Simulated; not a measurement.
# PdPtF6, PBEsol with spin-orbit coupling: a self-consistent calculation at fixed positions

Program: an electronic-structure code (development build), plane waves with its own PAW datasets. The cell matches entry 1538920 of the Crystallography Open Database, at 1.027 times its volume per atom.

## Input

Lengths are in Å, energies in eV and positions fractional. Keys for the starting density, mixing and convergence are left out.

```yaml
crystal:
  lattice:
    - [5.082768, 0.0, 0.0]
    - [-2.541384, 4.40181, 0.0]
    - [0.0, -2.934537, 4.814405]
  atoms:
    - { symbol: Pd, position: [0.0, 0.0, 0.0], spin: 1, spin_axis: [0.0, -0.52047, 0.85388] }
    - { symbol: Pt, position: [0.5, 0.0, 0.5] }
    - { symbol: F, position: [0.2743, 0.1651, 0.7361] }
    - { symbol: F, position: [0.571, 0.8453, 0.7361] }
    - { symbol: F, position: [0.8908, 0.4618, 0.7361] }
    - { symbol: F, position: [0.7257, 0.8349, 0.2639] }
    - { symbol: F, position: [0.429, 0.1547, 0.2639] }
    - { symbol: F, position: [0.1092, 0.5382, 0.2639] }
kpoints:
  mp_grid: { grid: [4, 5, 4], shift: [0.0, 0.5, 0.0] }
magnetization:
  noncollinear: true
  spin_orbit: true
scf:
  occupations: { method: cold, width: 0.0181 }
hamiltonian:
  pseudopotentials: { kind: paw_fr }
  xc: pbesol
basis:
  ecutwfc: 420
```

## Result

- Free energy: -24122.4867 eV per cell, -3015.3108 eV per atom (its zero depends on the PAW datasets)
- Energy extrapolated to zero smearing: -24122.4867 eV per cell
- Valence electrons: 78
- k-points at the start of the run: 42
- Spin: spinor wavefunctions
- Total spin moment of the cell: about (-1.5, -1.3, -0.1) μB

Electrons near each atom are the smooth valence density's integral over a sphere (radii in Å: Pd 1.40, Pt 1.40, F 0.96). The spheres may overlap, only waves up to 11 Å⁻¹ are summed, and the values aren't ionic charges. The spin moments are the program's own, under a smooth weight round each atom that overlaps its neighbours', so an atom can show some of a neighbour's spin and they needn't add up to the total.

| Atom | Electrons | Spin moment (x, y, z), μB |
|---|---|---|
| Pd 1 | 16.85 | -0.89, -0.85, -0.06 |
| Pt 2 | 17.62 | -0.12, -0.04, -0.01 |
| F 3 | 6.69 | -0.09, -0.07, 0.00 |
| F 4 | 6.69 | -0.09, -0.07, -0.01 |
| F 5 | 6.69 | -0.09, -0.07, 0.00 |
| F 6 | 6.69 | -0.09, -0.07, 0.00 |
| F 7 | 6.69 | -0.09, -0.07, -0.01 |
| F 8 | 6.69 | -0.09, -0.07, 0.00 |

Long-wave Fourier components of the smooth valence density, as its integral over the cell times exp(-iG·r), in electrons:

| h k l | d, Å | Re | Im |
|---|---|---|---|
| 0 0 1 | 4.814 | -2.78 | 0.00 |
| 0 1 -1 | 4.211 | -2.79 | 0.00 |
| 1 0 0 | 4.211 | -2.79 | 0.00 |
| 1 -1 0 | 4.211 | -2.79 | 0.00 |
| 0 1 0 | 3.759 | 26.8 | 0.00 |
| 1 0 -1 | 3.759 | 26.8 | 0.00 |
| 1 -1 1 | 3.759 | 26.8 | 0.00 |
| 1 0 1 | 2.792 | 20.2 | 0.00 |
| 1 -1 -1 | 2.792 | 20.2 | 0.00 |
| 0 1 -2 | 2.792 | 20.2 | 0.00 |
| 1 1 -1 | 2.541 | 4.73 | 0.00 |
| 1 -2 1 | 2.541 | 4.73 | 0.00 |
| 2 -1 0 | 2.541 | 4.73 | 0.00 |
| 0 1 1 | 2.415 | 3.54 | 0.00 |

This state isn't known to be the ground state.
